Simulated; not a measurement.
# FeSnTi, a composed functional: a self-consistent calculation at fixed positions

Program: an electronic-structure code (development build), plane waves with its own PAW datasets. The cell is strained, with displaced atoms. It was generated, and needn't be a real material.

## Input

Lengths are in Å, energies in eV and positions fractional. Keys for the starting density, mixing and convergence are left out.

```yaml
crystal:
  lattice:
    - [0.008098, 3.212932, 3.192169]
    - [3.168334, -0.021309, 3.221576]
    - [3.154808, 3.228813, -0.007783]
  atoms:
    - { symbol: Fe, position: [0.959593, 0.969572, 0.044414] }
    - { symbol: Sn, position: [0.512976, 0.484399, 0.52213] }
    - { symbol: Ti, position: [0.236861, 0.30172, 0.185943] }
kpoints:
  mp_grid: { grid: [5, 5, 5], shift: [0.5, 0.0, 0.5] }
magnetization:
  spin_polarized: false
scf:
  occupations: { method: fermi_dirac }
  lower_state_search: "off"
hamiltonian:
  pseudopotentials: { kind: paw }
  xc: { exchange: rpw86, correlation: pbe }
basis:
  ecutwfc: 420
```

## Result

- Free energy: -13097.8730 eV per cell, -4365.9577 eV per atom (its zero depends on the PAW datasets)
- Energy extrapolated to zero smearing: -13097.7988 eV per cell
- Valence electrons: 42
- k-points at the start of the run: 63
- Spin: not polarised

Electrons near each atom are the smooth valence density's integral over a sphere (radii in Å: Fe 1.40, Sn 1.40, Ti 1.40). The spheres may overlap, only waves up to 11 Å⁻¹ are summed, and the values aren't ionic charges.

| Atom | Electrons |
|---|---|
| Fe 1 | 15.35 |
| Sn 2 | 12.40 |
| Ti 3 | 10.99 |

Long-wave Fourier components of the smooth valence density, as its integral over the cell times exp(-iG·r), in electrons:

| h k l | d, Å | Re | Im |
|---|---|---|---|
| 0 1 0 | 3.719 | 0.21 | -6.48 |
| 0 0 1 | 3.698 | 6.08 | -9.89 |
| 1 1 1 | 3.687 | 1.68 | 11.5 |
| 1 0 0 | 3.674 | 3.46 | -4.36 |
| 1 0 1 | 3.231 | 13.5 | -5.86 |
| 1 1 0 | 3.211 | 11.9 | 7.18 |
| 0 1 1 | 3.158 | 12.7 | -1.99 |
| 0 1 -1 | 2.291 | 18.7 | 2.00 |
| 2 1 1 | 2.264 | 20.0 | 3.95 |
| 1 -1 0 | 2.260 | 20.4 | 1.70 |
| 1 2 1 | 2.259 | 20.4 | 2.22 |
| 1 1 2 | 2.256 | 19.9 | 0.36 |
| 1 0 -1 | 2.244 | 19.2 | 3.37 |
| 1 -1 1 | 1.952 | 6.61 | -3.36 |

This state isn't known to be the ground state.
